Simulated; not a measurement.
# Ni8Tm2B2, PBE: a self-consistent calculation at fixed positions

Program: an electronic-structure code (development build), plane waves with its own PAW datasets. The cell is strained, with displaced atoms. It was generated, and needn't be a real material.

## Input

Lengths are in Å, energies in eV and positions fractional. Keys for the starting density, mixing and convergence are left out.

```yaml
crystal:
  lattice:
    - [5.050854, -0.040584, 0.019944]
    - [-2.560573, 4.42832, -0.015958]
    - [0.027814, -0.009639, 6.996179]
  atoms:
    - { symbol: Ni, position: [0.32179, 0.66072, 0.006601] }
    - { symbol: Ni, position: [0.644908, 0.328141, 0.987826] }
    - { symbol: Tm, position: [0.001621, 0.011222, 0.982403] }
    - { symbol: Ni, position: [0.504993, 0.016368, 0.285201] }
    - { symbol: Ni, position: [0.49046, 0.498514, 0.278141] }
    - { symbol: Ni, position: [0.01344, 0.517809, 0.288096] }
    - { symbol: Ni, position: [0.992944, 0.498256, 0.719697] }
    - { symbol: Ni, position: [0.49462, 0.493125, 0.700126] }
    - { symbol: Ni, position: [0.539519, 0.035572, 0.712149] }
    - { symbol: B, position: [0.342425, 0.681023, 0.510233] }
    - { symbol: B, position: [0.669486, 0.344545, 0.51053] }
    - { symbol: Tm, position: [0.013853, 0.988735, 0.494504] }
kpoints:
  mp_grid: { grid: [4, 4, 3], shift: [0.5, 0.0, 0.5] }
magnetization:
  spin_polarized: false
scf:
  occupations: { method: fermi_dirac }
  lower_state_search: "off"
hamiltonian:
  pseudopotentials: { kind: paw }
  xc: pbe
basis:
  ecutwfc: 420
```

## Result

- Free energy: -72856.5618 eV per cell, -6071.3801 eV per atom (its zero depends on the PAW datasets)
- Energy extrapolated to zero smearing: -72856.0499 eV per cell
- Valence electrons: 196
- k-points at the start of the run: 24
- Spin: not polarised

Electrons near each atom are the smooth valence density's integral over a sphere (radii in Å: Ni 1.38, Tm 1.40, B 1.15). The spheres may overlap, only waves up to 11 Å⁻¹ are summed, and the values aren't ionic charges.

| Atom | Electrons |
|---|---|
| Ni 1 | 17.62 |
| Ni 2 | 17.70 |
| Tm 3 | 20.89 |
| Ni 4 | 17.90 |
| Ni 5 | 17.86 |
| Ni 6 | 17.90 |
| Ni 7 | 18.02 |
| Ni 8 | 18.12 |
| Ni 9 | 18.08 |
| B 10 | 2.89 |
| B 11 | 3.06 |
| Tm 12 | 20.91 |

Long-wave Fourier components of the smooth valence density, as its integral over the cell times exp(-iG·r), in electrons:

| h k l | d, Å | Re | Im |
|---|---|---|---|
| 0 0 1 | 6.996 | 5.43 | 2.08 |
| 1 -1 0 | 4.413 | -10.7 | -3.99 |
| 0 1 0 | 4.408 | -12.0 | -4.72 |
| 1 0 0 | 4.352 | -12.0 | -1.23 |
| 1 -1 1 | 3.746 | -5.27 | 3.71 |
| 0 1 -1 | 3.734 | -12.1 | -3.08 |
| 0 1 1 | 3.725 | -0.71 | -1.22 |
| 1 -1 -1 | 3.719 | -7.11 | 2.73 |
| 1 0 1 | 3.705 | -13.1 | 1.08 |
| 1 0 -1 | 3.686 | 0.63 | -2.81 |
| 0 0 2 | 3.498 | -11.9 | 2.85 |
| 1 -1 2 | 2.752 | 43.2 | -1.19 |
| 0 1 -2 | 2.744 | 37.5 | -2.90 |
| 0 1 2 | 2.736 | 39.6 | 8.75 |

This state isn't known to be the ground state.
